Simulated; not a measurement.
# K2Hg7P6, r2SCAN: a self-consistent calculation at fixed positions

Program: an electronic-structure code (development build), plane waves with its own PAW datasets. The cell is a crystal's, with a point defect. It was generated, and needn't be a real material.

## Input

Lengths are in Å, energies in eV and positions fractional. Keys for the starting density, mixing and convergence are left out.

```yaml
crystal:
  lattice:
    - [6.539115, 3.704431, -0.006119]
    - [-2.202653, 3.744178, -0.012454]
    - [2.188286, 1.200806, 11.862037]
  atoms:
    - { symbol: K, position: [0.994525, 0.458017, 0.499363] }
    - { symbol: K, position: [0.500471, 0.959202, 0.471953] }
    - { symbol: Hg, position: [0.397911, 0.507549, 0.286365] }
    - { symbol: Hg, position: [0.929665, 0.976876, 0.299655] }
    - { symbol: Hg, position: [0.053825, 0.035211, 0.725109] }
    - { symbol: Hg, position: [0.617999, 0.502144, 0.716597] }
    - { symbol: Hg, position: [0.767735, 0.972529, 0.893998] }
    - { symbol: Hg, position: [0.305282, 0.112006, 0.097809] }
    - { symbol: Hg, position: [0.742835, 0.545328, 0.096779] }
    - { symbol: P, position: [0.300734, 0.509623, 0.675023] }
    - { symbol: P, position: [0.777763, 0.028915, 0.688141] }
    - { symbol: P, position: [0.200956, 0.043878, 0.321064] }
    - { symbol: P, position: [0.704567, 0.434769, 0.295303] }
    - { symbol: P, position: [0.048367, 0.961613, 0.011532] }
    - { symbol: P, position: [0.444786, 0.536544, 0.999985] }
kpoints:
  mp_grid: { grid: [3, 4, 2], shift: [0.0, 0.0, 0.0] }
magnetization:
  spin_polarized: false
scf:
  occupations: { method: fermi_dirac }
hamiltonian:
  pseudopotentials: { kind: paw }
  xc: r2scan
total_charge: 2
basis:
  ecutwfc: 500
```

## Result

- Free energy: -104446.1082 eV per cell, -6963.0739 eV per atom (its zero depends on the PAW datasets)
- Energy extrapolated to zero smearing: -104445.9604 eV per cell
- Valence electrons: 186
- k-points at the start of the run: 14
- Spin: not polarised

Electrons near each atom are the smooth valence density's integral over a sphere (radii in Å: K 1.40, Hg 1.40, P 1.39). The spheres may overlap, only waves up to 11 Å⁻¹ are summed, and the values aren't ionic charges.

| Atom | Electrons |
|---|---|
| K 1 | 7.85 |
| K 2 | 7.85 |
| Hg 3 | 18.71 |
| Hg 4 | 18.78 |
| Hg 5 | 18.71 |
| Hg 6 | 18.65 |
| Hg 7 | 18.54 |
| Hg 8 | 18.71 |
| Hg 9 | 18.54 |
| P 10 | 4.08 |
| P 11 | 4.86 |
| P 12 | 4.89 |
| P 13 | 4.54 |
| P 14 | 4.01 |
| P 15 | 4.21 |

Long-wave Fourier components of the smooth valence density, as its integral over the cell times exp(-iG·r), in electrons:

| h k l | d, Å | Re | Im |
|---|---|---|---|
| 0 0 1 | 11.864 | 14.7 | -11.5 |
| 1 0 0 | 7.355 | 0.15 | 20.0 |
| 1 0 1 | 6.918 | -25.4 | 19.6 |
| 0 0 2 | 5.932 | -35.1 | -9.02 |
| 1 0 -1 | 5.746 | 13.5 | 3.24 |
| 1 0 2 | 5.163 | -16.6 | 8.22 |
| 0 1 0 | 4.343 | 11.8 | -4.32 |
| 1 0 -2 | 4.214 | 6.23 | -8.51 |
| 0 1 -1 | 4.086 | 8.81 | -10.8 |
| 0 1 1 | 4.071 | 8.62 | 9.36 |
| 0 0 3 | 3.955 | 27.1 | -23.1 |
| 1 0 3 | 3.825 | -3.18 | -1.02 |
| 1 -1 0 | 3.764 | 58.8 | -7.99 |
| 2 0 1 | 3.736 | 2.55 | 11.0 |

This state isn't known to be the ground state.
